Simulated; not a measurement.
# NZnLi, PBE: a self-consistent calculation at fixed positions

Program: an electronic-structure code (development build), plane waves with its own PAW datasets. The cell matches entry 1528616 of the Crystallography Open Database, at 0.986 times its volume per atom.

## Input

Lengths are in Å, energies in eV and positions fractional. Keys for the starting density, mixing and convergence are left out.

```yaml
crystal:
  lattice:
    - [0.0, 2.426767, 2.426767]
    - [2.426767, 0.0, 2.426767]
    - [2.426767, 2.426767, 0.0]
  atoms:
    - { symbol: "N", position: [0.0, 0.0, 0.0] }
    - { symbol: Zn, position: [0.75, 0.75, 0.75] }
    - { symbol: Li, position: [0.25, 0.25, 0.25] }
kpoints:
  mp_grid: { grid: [6, 6, 6], shift: [0.0, 0.0, 0.0] }
magnetization:
  spin_polarized: false
scf:
  occupations: { method: fermi_dirac }
  lower_state_search: "off"
hamiltonian:
  pseudopotentials: { kind: paw }
  xc: pbe
basis:
  ecutwfc: 420
```

## Result

- Free energy: -3908.4807 eV per cell, -1302.8269 eV per atom (its zero depends on the PAW datasets)
- Energy extrapolated to zero smearing: -3908.4805 eV per cell
- Valence electrons: 20
- k-points at the start of the run: 16
- Spin: not polarised

Electrons near each atom are the smooth valence density's integral over a sphere (radii in Å: N 1.02, Zn 1.40, Li 1.40). The spheres may overlap, only waves up to 11 Å⁻¹ are summed, and the values aren't ionic charges.

| Atom | Electrons |
|---|---|
| N 1 | 4.85 |
| Zn 2 | 11.76 |
| Li 3 | 3.84 |

Long-wave Fourier components of the smooth valence density, as its integral over the cell times exp(-iG·r), in electrons:

| h k l | d, Å | Re | Im |
|---|---|---|---|
| 0 0 1 | 2.802 | 3.29 | 6.28 |
| 0 1 0 | 2.802 | 3.29 | 6.28 |
| 1 0 0 | 2.802 | 3.29 | 6.28 |
| 1 1 1 | 2.802 | 3.29 | -6.28 |
| 0 1 1 | 2.427 | -6.32 | 0.00 |
| 1 0 1 | 2.427 | -6.32 | 0.00 |
| 1 1 0 | 2.427 | -6.32 | 0.00 |
| 0 1 -1 | 1.716 | 8.38 | 0.00 |
| 1 0 -1 | 1.716 | 8.38 | 0.00 |
| 1 1 2 | 1.716 | 8.38 | 0.00 |
| 1 2 1 | 1.716 | 8.38 | 0.00 |
| 1 -1 0 | 1.716 | 8.38 | 0.00 |
| 2 1 1 | 1.716 | 8.38 | 0.00 |
| 0 1 2 | 1.463 | 0.89 | -3.53 |

This state isn't known to be the ground state.
